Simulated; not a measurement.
# O2S2La2Cu2, r2SCAN: a self-consistent calculation at fixed positions

Program: an electronic-structure code (development build), plane waves with its own PAW datasets. The cell matches entry 1532334 of the Crystallography Open Database, at 0.980 times its volume per atom.

## Input

Lengths are in Å, energies in eV and positions fractional. Keys for the starting density, mixing and convergence are left out.

```yaml
crystal:
  lattice:
    - [3.96933556, 0.0, 0.0]
    - [0.0, 3.96933556, 0.0]
    - [0.0, 0.0, 8.46006576]
  atoms:
    - { symbol: O, position: [0.25, 0.75, 0.0] }
    - { symbol: O, position: [0.75, 0.25, 0.0] }
    - { symbol: S, position: [0.25, 0.25, 0.661] }
    - { symbol: S, position: [0.75, 0.75, 0.339] }
    - { symbol: La, position: [0.25, 0.25, 0.1478] }
    - { symbol: La, position: [0.75, 0.75, 0.8522] }
    - { symbol: Cu, position: [0.25, 0.75, 0.5] }
    - { symbol: Cu, position: [0.75, 0.25, 0.5] }
kpoints:
  mp_grid: { grid: [5, 5, 2], shift: [0.0, 0.0, 0.5] }
magnetization:
  spin_polarized: false
scf:
  occupations: { method: fermi_dirac }
hamiltonian:
  pseudopotentials: { kind: paw }
  xc: r2scan
basis:
  ecutwfc: 500
```

## Result

- Free energy: -28753.5503 eV per cell, -3594.1938 eV per atom (its zero depends on the PAW datasets)
- Energy extrapolated to zero smearing: -28753.5503 eV per cell
- Valence electrons: 84
- k-points at the start of the run: 6
- Spin: not polarised

Electrons near each atom are the smooth valence density's integral over a sphere (radii in Å: O 0.95, S 1.32, La 1.40, Cu 1.40). The spheres may overlap, only waves up to 11 Å⁻¹ are summed, and the values aren't ionic charges.

| Atom | Electrons |
|---|---|
| O 1 | 5.78 |
| O 2 | 5.78 |
| S 3 | 5.49 |
| S 4 | 5.49 |
| La 5 | 8.31 |
| La 6 | 8.31 |
| Cu 7 | 18.64 |
| Cu 8 | 18.64 |

Long-wave Fourier components of the smooth valence density, as its integral over the cell times exp(-iG·r), in electrons:

| h k l | d, Å | Re | Im |
|---|---|---|---|
| 0 0 1 | 8.460 | -19.3 | 0.00 |
| 0 0 2 | 4.230 | 36.5 | 0.00 |
| 0 1 1 | 3.594 | -2.53 | 0.00 |
| 0 1 -1 | 3.594 | 2.53 | 0.00 |
| 1 0 1 | 3.594 | -2.53 | 0.00 |
| 1 0 -1 | 3.594 | 2.53 | 0.00 |
| 0 1 2 | 2.894 | -11.7 | 0.00 |
| 0 1 -2 | 2.894 | 11.7 | 0.00 |
| 1 0 2 | 2.894 | -11.7 | 0.00 |
| 1 0 -2 | 2.894 | 11.7 | 0.00 |
| 0 0 3 | 2.820 | -21.7 | 0.00 |
| 1 1 0 | 2.807 | 25.2 | 0.00 |
| 1 -1 0 | 2.807 | -25.2 | 0.00 |
| 1 1 1 | 2.664 | -20.8 | 0.00 |

This state isn't known to be the ground state.
